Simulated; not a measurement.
# UTe, PBE: a self-consistent calculation at fixed positions

Program: an electronic-structure code (development build), plane waves with its own PAW datasets. The cell matches entry 1540039 of the Crystallography Open Database, at 1.027 times its volume per atom.

## Input

Lengths are in Å, energies in eV and positions fractional. Keys for the starting density, mixing and convergence are left out.

```yaml
crystal:
  lattice:
    - [0.0, 3.103163, 3.103163]
    - [3.103163, 0.0, 3.103163]
    - [3.103163, 3.103163, 0.0]
  atoms:
    - { symbol: U, position: [0.0, 0.0, 0.0] }
    - { symbol: Te, position: [0.5, 0.5, 0.5] }
kpoints:
  mp_grid: { grid: [5, 5, 5], shift: [0.0, 0.0, 0.0] }
magnetization:
  spin_polarized: false
scf:
  occupations: { method: fermi_dirac }
  lower_state_search: "off"
hamiltonian:
  pseudopotentials: { kind: paw }
  xc: pbe
basis:
  ecutwfc: 420
```

## Result

- Free energy: -21070.9732 eV per cell, -10535.4866 eV per atom (its zero depends on the PAW datasets)
- Energy extrapolated to zero smearing: -21070.7822 eV per cell
- Valence electrons: 30
- k-points at the start of the run: 10
- Spin: not polarised

Electrons near each atom are the smooth valence density's integral over a sphere (radii in Å: U 1.40, Te 1.40). The spheres may overlap, only waves up to 11 Å⁻¹ are summed, and the values aren't ionic charges.

| Atom | Electrons |
|---|---|
| U 1 | 10.87 |
| Te 2 | 14.30 |

Long-wave Fourier components of the smooth valence density, as the integral over the cell of the density times exp(-iG·r), in electrons:

| h k l | d, Å | Re | Im |
|---|---|---|---|
| 0 0 1 | 3.583 | -3.75 | 0.00 |
| 0 1 0 | 3.583 | -3.75 | 0.00 |
| 1 0 0 | 3.583 | -3.75 | 0.00 |
| 1 1 1 | 3.583 | -3.75 | 0.00 |
| 0 1 1 | 3.103 | 15.4 | 0.00 |
| 1 0 1 | 3.103 | 15.4 | 0.00 |
| 1 1 0 | 3.103 | 15.4 | 0.00 |
| 0 1 -1 | 2.194 | 9.58 | 0.00 |
| 1 0 -1 | 2.194 | 9.58 | 0.00 |
| 1 1 2 | 2.194 | 9.58 | 0.00 |
| 1 2 1 | 2.194 | 9.58 | 0.00 |
| 1 -1 0 | 2.194 | 9.58 | 0.00 |
| 2 1 1 | 2.194 | 9.58 | 0.00 |
| 0 1 2 | 1.871 | -3.74 | 0.00 |

This state isn't known to be the ground state.
